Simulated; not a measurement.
# V2O4Li2, PBE: a self-consistent calculation at fixed positions

Program: an electronic-structure code (development build), plane waves with its own PAW datasets. The cell is strained, with displaced atoms. It was generated, and needn't be a real material.

## Input

Lengths are in Å, energies in eV and positions fractional. Keys for the starting density, mixing and convergence are left out.

```yaml
crystal:
  lattice:
    - [4.340725, 2.656184, -0.012664]
    - [-1.348377, 2.485524, 0.049262]
    - [1.393169, 0.953094, 5.261455]
  atoms:
    - { symbol: V, position: [0.993441, 0.541161, 0.48718] }
    - { symbol: V, position: [0.507215, 0.031556, 0.49675] }
    - { symbol: O, position: [0.248134, 0.49694, 0.716895] }
    - { symbol: O, position: [0.749055, 0.020568, 0.717554] }
    - { symbol: O, position: [0.249997, 0.989681, 0.264975] }
    - { symbol: O, position: [0.748908, 0.518947, 0.269322] }
    - { symbol: Li, position: [0.994413, 0.027665, 0.017741] }
    - { symbol: Li, position: [0.525252, 0.484866, 0.005041] }
kpoints:
  mp_grid: { grid: [4, 6, 4], shift: [0.5, 0.5, 0.5] }
magnetization:
  spin_polarized: false
scf:
  occupations: { method: fermi_dirac }
  lower_state_search: "off"
hamiltonian:
  pseudopotentials: { kind: paw }
  xc: pbe
basis:
  ecutwfc: 420
```

## Result

- Free energy: -8511.2777 eV per cell, -1063.9097 eV per atom (its zero depends on the PAW datasets)
- Energy extrapolated to zero smearing: -8511.1995 eV per cell
- Valence electrons: 56
- k-points at the start of the run: 48
- Spin: not polarised

Electrons near each atom are the smooth valence density's integral over a sphere (radii in Å: V 1.40, O 0.95, Li 1.40). The spheres may overlap, only waves up to 11 Å⁻¹ are summed, and the values aren't ionic charges.

| Atom | Electrons |
|---|---|
| V 1 | 12.87 |
| V 2 | 12.86 |
| O 3 | 5.68 |
| O 4 | 5.72 |
| O 5 | 5.70 |
| O 6 | 5.75 |
| Li 7 | 3.05 |
| Li 8 | 3.03 |

Long-wave Fourier components of the smooth valence density, as its integral over the cell times exp(-iG·r), in electrons:

| h k l | d, Å | Re | Im |
|---|---|---|---|
| 0 0 1 | 5.263 | -20.4 | -1.60 |
| 1 0 0 | 4.846 | 0.03 | 1.35 |
| 1 0 1 | 4.261 | 0.08 | -1.30 |
| 1 0 -1 | 3.127 | -0.01 | 0.11 |
| 0 1 0 | 2.823 | 0.08 | 0.14 |
| 1 0 2 | 2.675 | -0.40 | 1.65 |
| 0 0 2 | 2.632 | 2.77 | -0.53 |
| 0 1 1 | 2.523 | 1.35 | -0.62 |
| 2 0 1 | 2.506 | -8.47 | -1.16 |
| 1 1 0 | 2.482 | -10.4 | 2.92 |
| 0 1 -1 | 2.453 | -1.37 | -1.06 |
| 1 1 1 | 2.423 | 2.05 | -3.32 |
| 2 0 0 | 2.423 | 1.99 | -0.65 |
| 1 -1 0 | 2.398 | -10.4 | -3.17 |

This state isn't known to be the ground state.
